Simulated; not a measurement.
# Rb2Cu10Sn4, a composed functional: a self-consistent calculation at fixed positions

Program: an electronic-structure code (development build), plane waves with its own PAW datasets. The cell is a known structure type with other elements put in, at an estimated volume. It was generated, and needn't be a real material.

## Input

Lengths are in Å, energies in eV and positions fractional. Keys for the starting density, mixing and convergence are left out.

```yaml
crystal:
  lattice:
    - [0.0, 7.028259, 0.0]
    - [7.028259, 0.0, 0.0]
    - [3.51413, 3.51413, -6.058844]
  atoms:
    - { symbol: Rb, position: [0.25, 0.25, 0.5] }
    - { symbol: Rb, position: [0.75, 0.75, 0.5] }
    - { symbol: Cu, position: [0.0, 0.0, 0.0] }
    - { symbol: Cu, position: [0.5, 0.5, 0.0] }
    - { symbol: Sn, position: [0.658, 0.158, 0.0] }
    - { symbol: Sn, position: [0.158, 0.342, 0.0] }
    - { symbol: Sn, position: [0.342, 0.842, 0.0] }
    - { symbol: Sn, position: [0.842, 0.658, 0.0] }
    - { symbol: Cu, position: [0.028, 0.528, 0.27] }
    - { symbol: Cu, position: [0.528, 0.702, 0.27] }
    - { symbol: Cu, position: [0.702, 0.202, 0.27] }
    - { symbol: Cu, position: [0.202, 0.028, 0.27] }
    - { symbol: Cu, position: [0.472, 0.298, 0.73] }
    - { symbol: Cu, position: [0.972, 0.472, 0.73] }
    - { symbol: Cu, position: [0.798, 0.972, 0.73] }
    - { symbol: Cu, position: [0.298, 0.798, 0.73] }
kpoints:
  mp_grid: { grid: [3, 3, 3], shift: [0.0, 0.0, 0.5] }
magnetization:
  spin_polarized: false
scf:
  occupations: { method: fermi_dirac, width: 0.014 }
  lower_state_search: "off"
hamiltonian:
  pseudopotentials: { kind: paw }
  xc: { exchange: b88, correlation: lyp }
basis:
  ecutwfc: 420
```

## Result

- Free energy: -97052.8932 eV per cell, -6065.8058 eV per atom (its zero depends on the PAW datasets)
- Energy extrapolated to zero smearing: -97052.8898 eV per cell
- Valence electrons: 264
- k-points at the start of the run: 6
- Spin: not polarised

Electrons near each atom are the smooth valence density's integral over a sphere (radii in Å: Rb 1.40, Cu 1.40, Sn 1.40). The spheres may overlap, only waves up to 11 Å⁻¹ are summed, and the values aren't ionic charges.

| Atom | Electrons |
|---|---|
| Rb 1 | 7.58 |
| Rb 2 | 7.58 |
| Cu 3 | 18.56 |
| Cu 4 | 18.56 |
| Sn 5 | 12.50 |
| Sn 6 | 12.50 |
| Sn 7 | 12.50 |
| Sn 8 | 12.50 |
| Cu 9 | 18.47 |
| Cu 10 | 18.47 |
| Cu 11 | 18.47 |
| Cu 12 | 18.47 |
| Cu 13 | 18.47 |
| Cu 14 | 18.47 |
| Cu 15 | 18.47 |
| Cu 16 | 18.47 |

Long-wave Fourier components of the smooth valence density, as its integral over the cell times exp(-iG·r), in electrons:

| h k l | d, Å | Re | Im |
|---|---|---|---|
| 0 0 1 | 6.059 | 51.1 | 0.00 |
| 1 -1 0 | 4.970 | -3.11 | 0.00 |
| 1 1 1 | 4.970 | -3.11 | 0.00 |
| 1 1 0 | 3.842 | 13.9 | 0.00 |
| 1 -1 1 | 3.842 | 13.9 | 0.00 |
| 1 -1 -1 | 3.842 | 13.9 | 0.00 |
| 1 1 2 | 3.842 | 13.9 | 0.00 |
| 0 2 1 | 3.514 | -31.3 | 0.00 |
| 2 0 1 | 3.514 | -31.3 | 0.00 |
| 1 2 1 | 3.042 | -33.6 | 0.00 |
| 2 1 1 | 3.042 | 33.6 | 0.00 |
| 1 2 2 | 3.042 | -33.6 | 0.00 |
| 1 -2 0 | 3.042 | 33.6 | 0.00 |
| 1 -2 -1 | 3.042 | 33.6 | 0.00 |

This state isn't known to be the ground state.
